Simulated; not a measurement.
# LuF3Co, PBE: a self-consistent calculation at fixed positions

Program: an electronic-structure code (development build), plane waves with its own PAW datasets. The cell is a known structure type with other elements put in, then strained and with its atoms displaced. It was generated, and needn't be a real material.

## Input

Lengths are in Å, energies in eV and positions fractional. Keys for the starting density, mixing and convergence are left out.

```yaml
crystal:
  lattice:
    - [3.88146, -0.042269, -0.052567]
    - [-0.042269, 3.814468, 0.016812]
    - [-0.052567, 0.016812, 3.883925]
  atoms:
    - { symbol: Lu, position: [0.005636, 0.004643, 0.99946] }
    - { symbol: F, position: [0.004139, 0.499638, 0.503831] }
    - { symbol: F, position: [0.48685, 0.992408, 0.507682] }
    - { symbol: F, position: [0.5006, 0.492032, 0.9936] }
    - { symbol: Co, position: [0.508847, 0.470482, 0.508347], spin: 3.0 }
kpoints:
  mp_grid: { grid: [5, 5, 5], shift: [0.5, 0.5, 0.5] }
magnetization:
  spin_polarized: true
scf:
  occupations: { method: gaussian, width: 0.0368 }
hamiltonian:
  pseudopotentials: { kind: paw }
  xc: pbe
basis:
  ecutwfc: 420
```

## Result

- Free energy: -22282.3062 eV per cell, -4456.4612 eV per atom (its zero depends on the PAW datasets)
- Energy extrapolated to zero smearing: -22282.3052 eV per cell
- Valence electrons: 63
- k-points at the start of the run: 63
- Spin: collinear
- Total spin moment of the cell: about 1.7 μB

Electrons near each atom are the smooth valence density's integral over a sphere (radii in Å: Lu 1.40, F 0.96, Co 1.39). The spheres may overlap, only waves up to 11 Å⁻¹ are summed, and the values aren't ionic charges. The spin moments are the program's own, from other spheres that don't overlap.

| Atom | Electrons | Spin moment, μB |
|---|---|---|
| Lu 1 | 22.68 | -0.15 |
| F 2 | 6.77 | 0.04 |
| F 3 | 6.79 | 0.04 |
| F 4 | 6.77 | 0.04 |
| Co 5 | 17.75 | 1.75 |

Long-wave Fourier components of the smooth valence density, as its integral over the cell times exp(-iG·r), in electrons:

| h k l | d, Å | Re | Im |
|---|---|---|---|
| 0 0 1 | 3.883 | -0.64 | 1.48 |
| 1 0 0 | 3.880 | -0.63 | -0.53 |
| 0 1 0 | 3.814 | -0.49 | -3.18 |
| 1 0 -1 | 2.782 | 23.3 | 0.24 |
| 1 -1 0 | 2.750 | 22.8 | -3.31 |
| 0 1 1 | 2.732 | 23.0 | 0.61 |
| 0 1 -1 | 2.710 | 22.6 | 1.90 |
| 1 0 1 | 2.708 | 22.9 | -1.57 |
| 1 1 0 | 2.691 | 22.8 | 0.20 |
| 1 -1 -1 | 2.271 | 17.0 | 1.83 |
| 1 1 -1 | 2.225 | 16.6 | -2.06 |
| 1 -1 1 | 2.218 | 17.0 | 2.67 |
| 1 1 1 | 2.198 | 16.4 | -1.12 |
| 0 0 2 | 1.941 | 33.1 | -1.16 |

This state isn't known to be the ground state.
